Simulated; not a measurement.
# Bi2CN5, PBE: a self-consistent calculation at fixed positions

Program: an electronic-structure code (development build), plane waves with its own PAW datasets. The cell is a known structure type with other elements put in, at an estimated volume. It was generated, and needn't be a real material.

## Input

Lengths are in Å, energies in eV and positions fractional. Keys for the starting density, mixing and convergence are left out.

```yaml
crystal:
  lattice:
    - [0.0, 3.850555, 0.0]
    - [3.853546, 0.0, 0.0]
    - [1.926773, 1.925278, -6.817237]
  atoms:
    - { symbol: Bi, position: [0.0, 0.0, 0.0] }
    - { symbol: Bi, position: [0.68433, 0.68433, 0.63134] }
    - { symbol: C, position: [0.338, 0.338, 0.324] }
    - { symbol: "N", position: [0.604, 0.104, 0.792] }
    - { symbol: "N", position: [0.102, 0.602, 0.796] }
    - { symbol: "N", position: [0.591, 0.305, 0.39] }
    - { symbol: "N", position: [0.019, 0.305, 0.39] }
    - { symbol: "N", position: [0.443, 0.443, 0.114] }
kpoints:
  mp_grid: { grid: [5, 5, 3], shift: [0.0, 0.0, 0.5] }
magnetization:
  spin_polarized: false
scf:
  occupations: { method: methfessel_paxton, width: 0.0163 }
  lower_state_search: "off"
hamiltonian:
  pseudopotentials: { kind: paw }
  xc: pbe
basis:
  ecutwfc: 420
```

## Result

- Free energy: -26950.3693 eV per cell, -3368.7962 eV per atom (its zero depends on the PAW datasets)
- Energy extrapolated to zero smearing: -26950.3693 eV per cell
- Valence electrons: 59
- k-points at the start of the run: 38
- Spin: not polarised

Electrons near each atom are the smooth valence density's integral over a sphere (radii in Å: Bi 1.40, C 1.06, N 1.02). The spheres may overlap, only waves up to 11 Å⁻¹ are summed, and the values aren't ionic charges.

| Atom | Electrons |
|---|---|
| Bi 1 | 12.69 |
| Bi 2 | 12.92 |
| C 3 | 6.09 |
| N 4 | 4.75 |
| N 5 | 4.75 |
| N 6 | 5.41 |
| N 7 | 5.41 |
| N 8 | 4.83 |

Long-wave Fourier components of the smooth valence density, as its integral over the cell times exp(-iG·r), in electrons:

| h k l | d, Å | Re | Im |
|---|---|---|---|
| 0 0 1 | 6.817 | 1.53 | 6.42 |
| 0 1 0 | 3.708 | -1.89 | -2.18 |
| 0 1 1 | 3.708 | -1.89 | 2.18 |
| 1 0 0 | 3.706 | 1.22 | 6.75 |
| 1 0 1 | 3.706 | 1.22 | -6.75 |
| 0 0 2 | 3.409 | 2.48 | 0.44 |
| 0 1 2 | 2.939 | 20.9 | 2.12 |
| 0 1 -1 | 2.939 | 20.9 | -2.12 |
| 1 0 -1 | 2.938 | 14.4 | -6.46 |
| 1 0 2 | 2.938 | 14.4 | 6.46 |
| 1 1 1 | 2.724 | 11.6 | 0.00 |
| 1 -1 0 | 2.724 | 11.6 | 0.00 |
| 1 1 2 | 2.529 | 2.73 | -3.65 |
| 1 -1 1 | 2.529 | 2.74 | -3.65 |

This state isn't known to be the ground state.
